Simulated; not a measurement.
# Ba2Ti2O6, PBE: a self-consistent calculation at fixed positions

Program: an electronic-structure code (development build), plane waves with its own PAW datasets. The cell matches entry 1542140 of the Crystallography Open Database, at 1.023 times its volume per atom.

## Input

Lengths are in Å, energies in eV and positions fractional. Keys for the starting density, mixing and convergence are left out.

```yaml
crystal:
  lattice:
    - [8.05258915, 0.0, 0.0]
    - [0.0, 4.02629457, 0.0]
    - [0.0, 0.0, 4.02629457]
  atoms:
    - { symbol: Ba, position: [0.0, 0.0, 0.0] }
    - { symbol: Ba, position: [0.5, 0.0, 0.0] }
    - { symbol: Ti, position: [0.25, 0.5, 0.5] }
    - { symbol: Ti, position: [0.75, 0.5, 0.5] }
    - { symbol: O, position: [0.0, 0.5, 0.5] }
    - { symbol: O, position: [0.5, 0.5, 0.5] }
    - { symbol: O, position: [0.25, 0.0, 0.5] }
    - { symbol: O, position: [0.75, 0.0, 0.5] }
    - { symbol: O, position: [0.25, 0.5, 0.0] }
    - { symbol: O, position: [0.75, 0.5, 0.0] }
kpoints:
  mp_grid: { grid: [3, 5, 5], shift: [0.0, 0.0, 0.0] }
magnetization:
  spin_polarized: false
scf:
  occupations: { method: fermi_dirac }
hamiltonian:
  pseudopotentials: { kind: paw }
  xc: pbe
basis:
  ecutwfc: 420
```

## Result

- Free energy: -20319.1286 eV per cell, -2031.9129 eV per atom (its zero depends on the PAW datasets)
- Energy extrapolated to zero smearing: -20319.1285 eV per cell
- Valence electrons: 80
- k-points at the start of the run: 12
- Spin: not polarised

Electrons near each atom are the smooth valence density's integral over a sphere (radii in Å: Ba 1.40, Ti 1.40, O 0.95). The spheres may overlap, only waves up to 11 Å⁻¹ are summed, and the values aren't ionic charges.

| Atom | Electrons |
|---|---|
| Ba 1 | 7.45 |
| Ba 2 | 7.45 |
| Ti 3 | 11.59 |
| Ti 4 | 11.59 |
| O 5 | 5.69 |
| O 6 | 5.69 |
| O 7 | 5.69 |
| O 8 | 5.69 |
| O 9 | 5.69 |
| O 10 | 5.69 |

Long-wave Fourier components of the smooth valence density, as its integral over the cell times exp(-iG·r), in electrons:

| h k l | d, Å | Re | Im |
|---|---|---|---|
| 2 0 0 | 4.026 | -17.0 | 0.00 |
| 0 0 1 | 4.026 | -17.0 | 0.00 |
| 0 1 0 | 4.026 | -17.0 | 0.00 |
| 2 0 1 | 2.847 | 11.2 | 0.00 |
| 2 0 -1 | 2.847 | 11.2 | 0.00 |
| 2 1 0 | 2.847 | 11.2 | 0.00 |
| 2 -1 0 | 2.847 | 11.2 | 0.00 |
| 0 1 1 | 2.847 | 11.2 | 0.00 |
| 0 1 -1 | 2.847 | 11.2 | 0.00 |
| 2 1 1 | 2.325 | 14.2 | 0.00 |
| 2 1 -1 | 2.325 | 14.2 | 0.00 |
| 2 -1 1 | 2.325 | 14.2 | 0.00 |
| 2 -1 -1 | 2.325 | 14.2 | 0.00 |
| 4 0 0 | 2.013 | 29.9 | 0.00 |

This state isn't known to be the ground state.
